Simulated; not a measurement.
# F6KAgCs2, r2SCAN with spin-orbit coupling: a self-consistent calculation at fixed positions

Program: an electronic-structure code (development build), plane waves with its own PAW datasets. The cell is strained, with displaced atoms. It was generated, and needn't be a real material.

## Input

Lengths are in Å, energies in eV and positions fractional. Keys for the starting density, mixing and convergence are left out.

```yaml
crystal:
  lattice:
    - [-0.008226, 4.438988, 4.430159]
    - [4.442775, -0.00745, 4.429383]
    - [4.439483, 4.43492, -0.004158]
  atoms:
    - { symbol: F, position: [0.776359, 0.221287, 0.23653] }
    - { symbol: F, position: [0.22658, 0.766175, 0.232842] }
    - { symbol: F, position: [0.225043, 0.773994, 0.77916] }
    - { symbol: F, position: [0.769634, 0.23172, 0.773809] }
    - { symbol: F, position: [0.221699, 0.223108, 0.777679] }
    - { symbol: F, position: [0.75657, 0.782062, 0.230606] }
    - { symbol: K, position: [0.488042, 0.517198, 0.492289] }
    - { symbol: Ag, position: [0.009918, 0.014838, 0.989899] }
    - { symbol: Cs, position: [0.24636, 0.254604, 0.241503] }
    - { symbol: Cs, position: [0.757554, 0.753275, 0.738491] }
kpoints:
  mp_grid: { grid: [4, 4, 4], shift: [0.5, 0.5, 0.5] }
magnetization:
  noncollinear: true
  spin_orbit: true
scf:
  occupations: { method: fermi_dirac, width: 0.1295 }
hamiltonian:
  pseudopotentials: { kind: paw_fr }
  xc: r2scan
basis:
  ecutwfc: 500
```

## Result

- Free energy: -25347.8593 eV per cell, -2534.7859 eV per atom (its zero depends on the PAW datasets)
- Energy extrapolated to zero smearing: -25347.6905 eV per cell
- Valence electrons: 88
- k-points at the start of the run: 32
- Spin: spinor wavefunctions, with every site's spin moment under 0.01 μB

Electrons near each atom are the smooth valence density's integral over a sphere (radii in Å: F 0.96, K 1.40, Ag 1.40, Cs 1.40). The spheres may overlap, only waves up to 11 Å⁻¹ are summed, and the values aren't ionic charges.

| Atom | Electrons |
|---|---|
| F 1 | 6.72 |
| F 2 | 6.73 |
| F 3 | 6.72 |
| F 4 | 6.71 |
| F 5 | 6.77 |
| F 6 | 6.69 |
| K 7 | 8.00 |
| Ag 8 | 18.56 |
| Cs 9 | 6.70 |
| Cs 10 | 6.70 |

Long-wave Fourier components of the smooth valence density, as the integral over the cell of the density times exp(-iG·r), in electrons:

| h k l | d, Å | Re | Im |
|---|---|---|---|
| 1 0 0 | 5.131 | 14.6 | -1.36 |
| 0 1 0 | 5.130 | 14.8 | -0.67 |
| 0 0 1 | 5.125 | 14.1 | 0.44 |
| 1 1 1 | 5.118 | 14.3 | -1.55 |
| 0 1 1 | 4.445 | 24.7 | -1.55 |
| 1 0 1 | 4.441 | 24.4 | 0.27 |
| 1 1 0 | 4.432 | 24.6 | -2.44 |
| 1 -1 0 | 3.146 | 14.1 | 2.54 |
| 1 0 -1 | 3.140 | 14.1 | -3.09 |
| 0 1 -1 | 3.138 | 14.0 | -3.06 |
| 1 1 2 | 3.138 | 14.1 | 1.75 |
| 1 2 1 | 3.137 | 14.2 | -2.62 |
| 2 1 1 | 3.136 | 14.0 | -3.02 |
| 1 -1 -1 | 2.682 | 4.02 | -0.99 |

A later search on this cell and these settings reached a state 45 meV per atom lower, so the state above isn't the ground state.
